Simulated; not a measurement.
# Zr2Mn2F8, r2SCAN +U: a self-consistent calculation at fixed positions

Program: an electronic-structure code (development build), plane waves with its own PAW datasets. The cell is a known structure type with other elements put in, at an estimated volume. It was generated, and needn't be a real material.

## Input

Lengths are in Å, energies in eV and positions fractional. Keys for the starting density, mixing and convergence are left out.

```yaml
crystal:
  lattice:
    - [3.877207, 0.0, 0.0]
    - [1.938603, -6.936406, 0.0]
    - [0.0, 0.0, -5.512413]
  atoms:
    - { symbol: Zr, position: [0.84411, 0.31178, 0.546] }
    - { symbol: Zr, position: [0.15589, 0.68822, 0.046] }
    - { symbol: Mn, position: [0.41589, 0.16822, 0.0] }
    - { symbol: Mn, position: [0.58411, 0.83178, 0.5] }
    - { symbol: F, position: [0.3355, 0.329, 0.2778] }
    - { symbol: F, position: [0.6645, 0.671, 0.7778] }
    - { symbol: F, position: [0.2994, 0.4012, 0.8019] }
    - { symbol: F, position: [0.7006, 0.5988, 0.3019] }
    - { symbol: F, position: [0.4632, 0.0736, 0.6581] }
    - { symbol: F, position: [0.5368, 0.9264, 0.1581] }
    - { symbol: F, position: [0.9188, 0.1624, 0.981] }
    - { symbol: F, position: [0.0812, 0.8376, 0.481] }
kpoints:
  mp_grid: { grid: [5, 3, 3], shift: [0.5, 0.5, 0.5] }
magnetization:
  spin_polarized: false
scf:
  occupations: { method: fermi_dirac, width: 0.0373 }
  lower_state_search: "off"
hamiltonian:
  pseudopotentials: { kind: paw }
  xc: r2scan
  hubbard:
    projectors: all-electron-ortho-atomic
    sites: [{ species: Mn, l: d, u_eff: 1.31 }]
basis:
  ecutwfc: 500
```

## Result

- Free energy: -22675.1645 eV per cell, -1889.5970 eV per atom (its zero depends on the PAW datasets)
- Energy extrapolated to zero smearing: -22675.1248 eV per cell
- Valence electrons: 110
- k-points at the start of the run: 16
- Spin: not polarised

Electrons near each atom are the smooth valence density's integral over a sphere (radii in Å: Zr 1.40, Mn 1.40, F 0.96). The spheres may overlap, only waves up to 11 Å⁻¹ are summed, and the values aren't ionic charges.

| Atom | Electrons |
|---|---|
| Zr 1 | 9.67 |
| Zr 2 | 9.67 |
| Mn 3 | 15.51 |
| Mn 4 | 15.51 |
| F 5 | 6.77 |
| F 6 | 6.77 |
| F 7 | 6.77 |
| F 8 | 6.77 |
| F 9 | 6.80 |
| F 10 | 6.80 |
| F 11 | 6.79 |
| F 12 | 6.79 |

Eigenvalues of the Hubbard occupation matrices (for one spin):

- Mn 3 3d: 0.11 0.12 0.85 0.88 0.90
- Mn 4 3d: 0.11 0.12 0.85 0.88 0.90

Long-wave Fourier components of the smooth valence density, as its integral over the cell times exp(-iG·r), in electrons:

| h k l | d, Å | Re | Im |
|---|---|---|---|
| 0 1 0 | 6.936 | 7.78 | 0.00 |
| 0 1 1 | 4.316 | 6.12 | -15.2 |
| 0 1 -1 | 4.316 | -6.12 | -15.2 |
| 1 0 0 | 3.734 | -23.0 | 0.00 |
| 1 1 0 | 3.734 | -23.0 | 0.00 |
| 0 2 0 | 3.468 | -22.2 | 0.00 |
| 1 0 1 | 3.092 | -0.84 | -15.3 |
| 1 0 -1 | 3.092 | 0.84 | -15.3 |
| 1 1 1 | 3.092 | 0.84 | 15.3 |
| 1 1 -1 | 3.092 | -0.84 | 15.3 |
| 1 2 0 | 2.971 | 0.57 | 0.00 |
| 1 -1 0 | 2.971 | 0.57 | 0.00 |
| 0 2 1 | 2.936 | 5.12 | -28.5 |
| 0 2 -1 | 2.936 | -5.12 | -28.5 |

This state isn't known to be the ground state.
